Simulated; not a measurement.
# Fe3NiNa4O8, PBE: a self-consistent calculation at fixed positions

Program: an electronic-structure code (development build), plane waves with its own PAW datasets. The cell is a crystal's, with a point defect. It was generated, and needn't be a real material.

## Input

Lengths are in Å, energies in eV and positions fractional. Keys for the starting density, mixing and convergence are left out.

```yaml
crystal:
  lattice:
    - [5.530353, -0.022318, -0.155647]
    - [-0.028079, 7.219658, 0.029948]
    - [-0.147552, 0.022566, 5.423541]
  atoms:
    - { symbol: Fe, position: [0.048428, 0.123118, 0.984763] }
    - { symbol: Fe, position: [0.968405, 0.85389, 0.514723] }
    - { symbol: Ni, position: [0.410468, 0.626666, 0.489127] }
    - { symbol: Fe, position: [0.556256, 0.359181, 0.960893] }
    - { symbol: Na, position: [0.430604, 0.132157, 0.485823] }
    - { symbol: Na, position: [0.551331, 0.856607, 0.972128] }
    - { symbol: Na, position: [0.101956, 0.679168, 0.004717] }
    - { symbol: Na, position: [0.929898, 0.369437, 0.512901] }
    - { symbol: O, position: [0.045704, 0.092002, 0.315389] }
    - { symbol: O, position: [0.975525, 0.90373, 0.858264] }
    - { symbol: O, position: [0.451194, 0.595789, 0.861364] }
    - { symbol: O, position: [0.529865, 0.415886, 0.342081] }
    - { symbol: O, position: [0.372693, 0.171701, 0.9601] }
    - { symbol: O, position: [0.615438, 0.824192, 0.423843] }
    - { symbol: O, position: [0.108862, 0.677272, 0.392867] }
    - { symbol: O, position: [0.869207, 0.358124, 0.928123] }
  symmetry: { detect: false, time_reversal: true }
kpoints:
  mp_grid: { grid: [3, 3, 4], shift: [0.5, 0.0, 0.0] }
magnetization:
  spin_polarized: true
scf:
  occupations: { method: fermi_dirac }
  lower_state_search: "off"
hamiltonian:
  pseudopotentials: { kind: paw }
  xc: pbe
total_charge: -2
basis:
  ecutwfc: 420
```

## Result

- Free energy: -29751.1641 eV per cell, -1859.4478 eV per atom (its zero depends on the PAW datasets)
- Energy extrapolated to zero smearing: -29751.0114 eV per cell
- Valence electrons: 152
- k-points at the start of the run: 19
- Spin: collinear
- Total spin moment of the cell: about 2.6 μB

Electrons near each atom are the smooth valence density's integral over a sphere (radii in Å: Fe 1.40, Ni 1.38, Na 1.40, O 0.95). The spheres may overlap, only waves up to 11 Å⁻¹ are summed, and the values aren't ionic charges. The spin moments are the program's own, from other spheres that don't overlap.

| Atom | Electrons | Spin moment, μB |
|---|---|---|
| Fe 1 | 16.85 | -2.87 |
| Fe 2 | 16.69 | 2.60 |
| Ni 3 | 18.59 | -0.89 |
| Fe 4 | 17.05 | 2.79 |
| Na 5 | 8.44 | 0.00 |
| Na 6 | 8.53 | 0.00 |
| Na 7 | 8.91 | 0.00 |
| Na 8 | 8.41 | 0.00 |
| O 9 | 5.70 | -0.09 |
| O 10 | 5.81 | -0.04 |
| O 11 | 5.71 | 0.14 |
| O 12 | 5.64 | 0.03 |
| O 13 | 5.83 | 0.02 |
| O 14 | 5.65 | 0.04 |
| O 15 | 5.89 | 0.10 |
| O 16 | 5.74 | 0.05 |

Long-wave Fourier components of the smooth valence density, as its integral over the cell times exp(-iG·r), in electrons:

| h k l | d, Å | Re | Im |
|---|---|---|---|
| 0 1 0 | 7.219 | -1.20 | 5.16 |
| 1 0 0 | 5.524 | -0.86 | -8.52 |
| 0 0 1 | 5.417 | 0.28 | 2.48 |
| 1 -1 0 | 4.403 | 21.2 | -2.83 |
| 1 1 0 | 4.371 | 34.0 | 1.58 |
| 0 1 1 | 4.350 | 5.95 | -27.1 |
| 0 1 -1 | 4.316 | 4.43 | -26.4 |
| 1 0 -1 | 3.979 | 4.25 | 2.78 |
| 1 0 1 | 3.765 | -3.00 | 2.50 |
| 0 2 0 | 3.610 | -14.8 | -0.87 |
| 1 -1 -1 | 3.502 | 1.64 | -9.61 |
| 1 1 -1 | 3.468 | 1.25 | -10.7 |
| 1 1 1 | 3.339 | 1.78 | -6.22 |
| 1 -1 1 | 3.338 | 3.77 | -7.80 |

This state isn't known to be the ground state.
